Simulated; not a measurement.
# MgSe, r2SCAN: a self-consistent calculation at fixed positions

Program: an electronic-structure code (development build), plane waves with its own PAW datasets. The cell is a known structure type with other elements put in, at an estimated volume. It was generated, and needn't be a real material.

## Input

Lengths are in Å, energies in eV and positions fractional. Keys for the starting density, mixing and convergence are left out.

```yaml
crystal:
  lattice:
    - [0.0, 2.730328, 2.730328]
    - [2.730328, 0.0, 2.730328]
    - [2.730328, 2.730328, 0.0]
  atoms:
    - { symbol: Mg, position: [0.0, 0.0, 0.0] }
    - { symbol: Se, position: [0.5, 0.5, 0.5] }
kpoints:
  mp_grid: { grid: [6, 6, 6], shift: [0.0, 0.0, 0.0] }
magnetization:
  spin_polarized: false
scf:
  occupations: { method: fermi_dirac }
  lower_state_search: "off"
hamiltonian:
  pseudopotentials: { kind: paw }
  xc: r2scan
basis:
  ecutwfc: 500
```

## Result

- Free energy: -7407.4520 eV per cell, -3703.7260 eV per atom (its zero depends on the PAW datasets)
- Energy extrapolated to zero smearing: -7407.4520 eV per cell
- Valence electrons: 26
- k-points at the start of the run: 16
- Spin: not polarised

Electrons near each atom are the smooth valence density's integral over a sphere (radii in Å: Mg 1.40, Se 1.40). The spheres may overlap, only waves up to 11 Å⁻¹ are summed, and the values aren't ionic charges.

| Atom | Electrons |
|---|---|
| Mg 1 | 8.85 |
| Se 2 | 15.27 |

Long-wave Fourier components of the smooth valence density, as its integral over the cell times exp(-iG·r), in electrons:

| h k l | d, Å | Re | Im |
|---|---|---|---|
| 0 1 0 | 3.153 | -4.15 | 0.00 |
| 1 0 0 | 3.153 | -4.15 | 0.00 |
| 1 1 1 | 3.153 | -4.15 | 0.00 |
| 0 0 1 | 3.153 | -4.15 | 0.00 |
| 0 1 1 | 2.730 | 17.0 | 0.00 |
| 1 0 1 | 2.730 | 17.0 | 0.00 |
| 1 1 0 | 2.730 | 17.0 | 0.00 |
| 1 -1 0 | 1.931 | 13.1 | 0.00 |
| 0 1 -1 | 1.931 | 13.1 | 0.00 |
| 1 0 -1 | 1.931 | 13.1 | 0.00 |
| 1 1 2 | 1.931 | 13.1 | 0.00 |
| 1 2 1 | 1.931 | 13.1 | 0.00 |
| 2 1 1 | 1.931 | 13.1 | 0.00 |
| 0 2 1 | 1.646 | -1.20 | 0.00 |

This state isn't known to be the ground state.
